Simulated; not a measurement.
# O4Cu2Ag2, PBEsol: a self-consistent calculation at fixed positions

Program: an electronic-structure code (development build), plane waves with its own PAW datasets. The cell is strained, with displaced atoms. It was generated, and needn't be a real material.

## Input

Lengths are in Å, energies in eV and positions fractional. Keys for the starting density, mixing and convergence are left out.

```yaml
crystal:
  lattice:
    - [5.874451, -0.054646, -0.172331]
    - [-0.026143, 2.662336, -0.038668]
    - [-2.061106, -0.061998, 5.714856]
  atoms:
    - { symbol: O, position: [0.313568, 0.550311, 0.331726] }
    - { symbol: O, position: [0.711403, 0.991823, 0.137763] }
    - { symbol: O, position: [0.69358, 0.563562, 0.656042] }
    - { symbol: O, position: [0.299607, 0.992266, 0.831965] }
    - { symbol: Cu, position: [0.507816, 0.038978, 0.497334] }
    - { symbol: Cu, position: [0.497057, 0.525471, 0.975485] }
    - { symbol: Ag, position: [0.03056, 0.0221, 0.006412] }
    - { symbol: Ag, position: [0.016435, 0.421959, 0.520007] }
kpoints:
  mp_grid: { grid: [4, 7, 3], shift: [0.5, 0.0, 0.0] }
magnetization:
  spin_polarized: false
scf:
  occupations: { method: fermi_dirac }
  lower_state_search: "off"
hamiltonian:
  pseudopotentials: { kind: paw }
  xc: pbesol
basis:
  ecutwfc: 420
```

## Result

- Free energy: -30457.1737 eV per cell, -3807.1467 eV per atom (its zero depends on the PAW datasets)
- Energy extrapolated to zero smearing: -30457.1433 eV per cell
- Valence electrons: 100
- k-points at the start of the run: 42
- Spin: not polarised

Electrons near each atom are the smooth valence density's integral over a sphere (radii in Å: O 0.95, Cu 1.40, Ag 1.40). The spheres may overlap, only waves up to 11 Å⁻¹ are summed, and the values aren't ionic charges.

| Atom | Electrons |
|---|---|
| O 1 | 5.66 |
| O 2 | 5.59 |
| O 3 | 5.68 |
| O 4 | 5.72 |
| Cu 5 | 20.44 |
| Cu 6 | 20.25 |
| Ag 7 | 18.07 |
| Ag 8 | 18.00 |

Long-wave Fourier components of the smooth valence density, as the integral over the cell of the density times exp(-iG·r), in electrons:

| h k l | d, Å | Re | Im |
|---|---|---|---|
| 0 0 1 | 5.650 | 0.42 | 4.15 |
| 1 0 0 | 5.466 | -8.74 | -4.11 |
| 1 0 -1 | 4.937 | 0.44 | -0.95 |
| 1 0 1 | 3.360 | 0.47 | -2.83 |
| 1 0 -2 | 2.998 | -15.7 | 7.89 |
| 2 0 -1 | 2.915 | -2.87 | -2.99 |
| 0 0 2 | 2.825 | 44.4 | -0.09 |
| 2 0 0 | 2.733 | 36.9 | -6.90 |
| 0 1 0 | 2.661 | 1.48 | -4.85 |
| 2 0 -2 | 2.469 | 59.2 | -10.3 |
| 0 1 -1 | 2.435 | 2.40 | 10.6 |
| 1 -1 0 | 2.420 | 2.66 | 6.25 |
| 0 1 1 | 2.381 | 2.09 | 4.31 |
| 1 1 0 | 2.366 | 0.84 | -6.24 |

This state isn't known to be the ground state.
